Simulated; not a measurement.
# MgSe2, r2SCAN: a self-consistent calculation at fixed positions

Program: an electronic-structure code (development build), plane waves with its own PAW datasets. The cell is a known structure type with other elements put in, then strained and with its atoms displaced. It was generated, and needn't be a real material.

## Input

Lengths are in Å, energies in eV and positions fractional. Keys for the starting density, mixing and convergence are left out.

```yaml
crystal:
  lattice:
    - [3.617415, -0.007376, -0.033052]
    - [-1.815095, 3.027326, -0.02576]
    - [-0.04963, -2.095364, 5.865986]
  atoms:
    - { symbol: Mg, position: [0.016554, 0.01307, 0.998869] }
    - { symbol: Se, position: [0.231119, 0.483126, 0.738023] }
    - { symbol: Se, position: [0.759031, 0.484654, 0.246563] }
kpoints:
  mp_grid: { grid: [6, 6, 3], shift: [0.5, 0.0, 0.5] }
magnetization:
  spin_polarized: false
scf:
  occupations: { method: fermi_dirac }
  lower_state_search: "off"
hamiltonian:
  pseudopotentials: { kind: paw }
  xc: r2scan
basis:
  ecutwfc: 500
```

## Result

- Free energy: -12883.4631 eV per cell, -4294.4877 eV per atom (its zero depends on the PAW datasets)
- Energy extrapolated to zero smearing: -12883.4104 eV per cell
- Valence electrons: 42
- k-points at the start of the run: 54
- Spin: not polarised

Electrons near each atom are the smooth valence density's integral over a sphere (radii in Å: Mg 1.40, Se 1.40). The spheres may overlap, only waves up to 11 Å⁻¹ are summed, and the values aren't ionic charges.

| Atom | Electrons |
|---|---|
| Mg 1 | 9.38 |
| Se 2 | 14.93 |
| Se 3 | 14.97 |

Long-wave Fourier components of the smooth valence density, as its integral over the cell times exp(-iG·r), in electrons:

| h k l | d, Å | Re | Im |
|---|---|---|---|
| 0 0 1 | 5.835 | 8.05 | 0.02 |
| 1 -1 0 | 3.063 | 5.30 | -0.03 |
| 1 0 0 | 3.035 | 8.97 | -0.69 |
| 0 1 -1 | 2.993 | 7.51 | -0.64 |
| 1 0 -1 | 2.948 | -14.4 | -0.41 |
| 1 -1 1 | 2.929 | -14.2 | 0.36 |
| 0 0 2 | 2.918 | -14.2 | -1.97 |
| 0 1 0 | 2.833 | -14.0 | -2.70 |
| 1 -1 -1 | 2.537 | 25.6 | -2.46 |
| 0 1 -2 | 2.520 | 25.6 | -0.55 |
| 1 0 1 | 2.493 | 25.3 | 0.87 |
| 1 0 -2 | 2.355 | 5.55 | -0.71 |
| 1 -1 2 | 2.323 | 8.59 | 0.02 |
| 0 1 1 | 2.257 | 6.60 | -0.40 |

This state isn't known to be the ground state.
